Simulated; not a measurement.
# F6VZr, PBE with spin-orbit coupling: a self-consistent calculation at fixed positions

Program: an electronic-structure code (development build), plane waves with its own PAW datasets. The cell is a known structure type with other elements put in, at an estimated volume. It was generated, and needn't be a real material.

## Input

Lengths are in Å, energies in eV and positions fractional. Keys for the starting density, mixing and convergence are left out.

```yaml
crystal:
  lattice:
    - [0.0, 3.982763, 3.982763]
    - [3.982763, 0.0, 3.982763]
    - [3.982763, 3.982763, 0.0]
  atoms:
    - { symbol: F, position: [0.24491, 0.24491, 0.75509] }
    - { symbol: F, position: [0.75509, 0.75509, 0.24491] }
    - { symbol: F, position: [0.75509, 0.24491, 0.24491] }
    - { symbol: F, position: [0.24491, 0.75509, 0.75509] }
    - { symbol: F, position: [0.24491, 0.75509, 0.24491] }
    - { symbol: F, position: [0.75509, 0.24491, 0.75509] }
    - { symbol: V, position: [0.5, 0.5, 0.5], spin: 2, spin_axis: [-0.65913, 0.74615, -0.0938] }
    - { symbol: Zr, position: [0.0, 0.0, 0.0] }
kpoints:
  mp_grid: { grid: [4, 4, 4], shift: [0.0, 0.0, 0.0] }
magnetization:
  noncollinear: true
  spin_orbit: true
scf:
  occupations: { method: fermi_dirac }
hamiltonian:
  pseudopotentials: { kind: paw_fr }
  xc: pbe
basis:
  ecutwfc: 420
```

## Result

- Free energy: -11956.6814 eV per cell, -1494.5852 eV per atom (its zero depends on the PAW datasets)
- Energy extrapolated to zero smearing: -11956.6811 eV per cell
- Valence electrons: 67
- k-points at the start of the run: 36
- Spin: spinor wavefunctions
- Total spin moment of the cell: about (-2.0, 2.2, -0.3) μB

Electrons near each atom are the smooth valence density's integral over a sphere (radii in Å: F 0.96, V 1.40, Zr 1.40). The spheres may overlap, only waves up to 11 Å⁻¹ are summed, and the values aren't ionic charges. The spin moments are the program's own, under a smooth weight round each atom that overlaps its neighbours', so an atom can show some of a neighbour's spin and they needn't add up to the total.

| Atom | Electrons | Spin moment (x, y, z), μB |
|---|---|---|
| F 1 | 6.79 | -0.08, 0.09, -0.01 |
| F 2 | 6.79 | -0.08, 0.09, -0.01 |
| F 3 | 6.79 | -0.08, 0.09, -0.01 |
| F 4 | 6.79 | -0.08, 0.09, -0.01 |
| F 5 | 6.79 | -0.08, 0.09, -0.01 |
| F 6 | 6.79 | -0.08, 0.09, -0.01 |
| V 7 | 12.45 | -1.55, 1.76, -0.22 |
| Zr 8 | 10.99 | -0.05, 0.06, -0.01 |

Long-wave Fourier components of the smooth valence density, as its integral over the cell times exp(-iG·r), in electrons:

| h k l | d, Å | Re | Im |
|---|---|---|---|
| 0 1 0 | 4.599 | -0.86 | 0.00 |
| 1 0 0 | 4.599 | -0.86 | 0.00 |
| 0 0 1 | 4.599 | -0.86 | 0.00 |
| 1 1 1 | 4.599 | -0.86 | 0.00 |
| 1 1 0 | 3.983 | 29.6 | 0.00 |
| 0 1 1 | 3.983 | 29.6 | 0.00 |
| 1 0 1 | 3.983 | 29.6 | 0.00 |
| 0 1 -1 | 2.816 | 2.88 | 0.00 |
| 1 0 -1 | 2.816 | 2.88 | 0.00 |
| 1 2 1 | 2.816 | 2.88 | 0.00 |
| 1 -1 0 | 2.816 | 2.88 | 0.00 |
| 2 1 1 | 2.816 | 2.88 | 0.00 |
| 1 1 2 | 2.816 | 2.88 | 0.00 |
| 0 2 1 | 2.402 | -2.94 | 0.00 |

This state isn't known to be the ground state.
